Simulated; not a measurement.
# Cu2Ba2Ge2, PBE0: a self-consistent calculation at fixed positions

Program: an electronic-structure code (development build), plane waves with its own PAW datasets. The cell is a known structure type with other elements put in, then strained and with its atoms displaced. It was generated, and needn't be a real material.

## Input

Lengths are in Å, energies in eV and positions fractional. Keys for the starting density, mixing and convergence are left out.

```yaml
crystal:
  lattice:
    - [4.374892, 0.030025, 0.135087]
    - [-2.161444, 3.856619, -0.101854]
    - [0.270091, -0.079213, 8.715916]
  atoms:
    - { symbol: Cu, position: [0.34605, 0.673662, 0.251979], spin: 1.0 }
    - { symbol: Cu, position: [0.666104, 0.338199, 0.747626], spin: -1.0 }
    - { symbol: Ba, position: [0.987569, 0.003606, 0.993837] }
    - { symbol: Ba, position: [0.018716, 0.983583, 0.499705] }
    - { symbol: Ge, position: [0.33547, 0.678593, 0.73959] }
    - { symbol: Ge, position: [0.652332, 0.314944, 0.250279] }
kpoints:
  mp_grid: { grid: [3, 3, 1], shift: [0, 0, 0] }
magnetization:
  spin_polarized: true
scf:
  occupations: { method: cold, width: 0.0122 }
hamiltonian:
  pseudopotentials: { kind: paw }
  xc: pbe0
basis:
  ecutwfc: 420
```

## Result

The hybrid ran on the mesh above. Its free energy and density were then corrected to a 5×5×2 mesh, by adding the change that a PBE run showed between the two meshes.

- Free energy: -33748.5332 eV per cell, -5624.7555 eV per atom (its zero depends on the PAW datasets)
- Valence electrons: 86
- k-points at the start of the run: 5
- Spin: collinear
- Total spin moment of the cell: about 0.6 μB

Electrons near each atom are the smooth valence density's integral over a sphere (radii in Å: Cu 1.40, Ba 1.40, Ge 1.40). The spheres may overlap, only waves up to 11 Å⁻¹ are summed, and the values aren't ionic charges. The spin moments are the program's own, from other spheres that don't overlap.

| Atom | Electrons | Spin moment, μB |
|---|---|---|
| Cu 1 | 18.51 | 0.02 |
| Cu 2 | 18.52 | 0.02 |
| Ba 3 | 7.38 | 0.01 |
| Ba 4 | 7.42 | 0.01 |
| Ge 5 | 12.98 | 0.06 |
| Ge 6 | 12.95 | 0.07 |

Long-wave Fourier components of the smooth valence density, as its integral over the cell times exp(-iG·r), in electrons:

| h k l | d, Å | Re | Im |
|---|---|---|---|
| 0 0 1 | 8.702 | -1.41 | 0.29 |
| 0 0 2 | 4.351 | -44.8 | -1.09 |
| 0 1 0 | 3.871 | -15.1 | 0.82 |
| 1 0 0 | 3.828 | -19.3 | 0.00 |
| 1 -1 0 | 3.781 | -17.1 | -0.78 |
| 1 0 1 | 3.564 | -7.94 | 3.29 |
| 0 1 -1 | 3.561 | -7.27 | 0.09 |
| 1 -1 1 | 3.550 | 10.3 | 0.71 |
| 0 1 1 | 3.513 | 8.38 | -2.37 |
| 1 0 -1 | 3.447 | 9.17 | -0.47 |
| 1 -1 -1 | 3.391 | -9.00 | 0.98 |
| 1 -1 2 | 2.947 | 30.6 | 0.83 |
| 1 0 2 | 2.941 | 31.9 | 0.51 |
| 0 1 -2 | 2.919 | 28.1 | -0.90 |

This state isn't known to be the ground state.
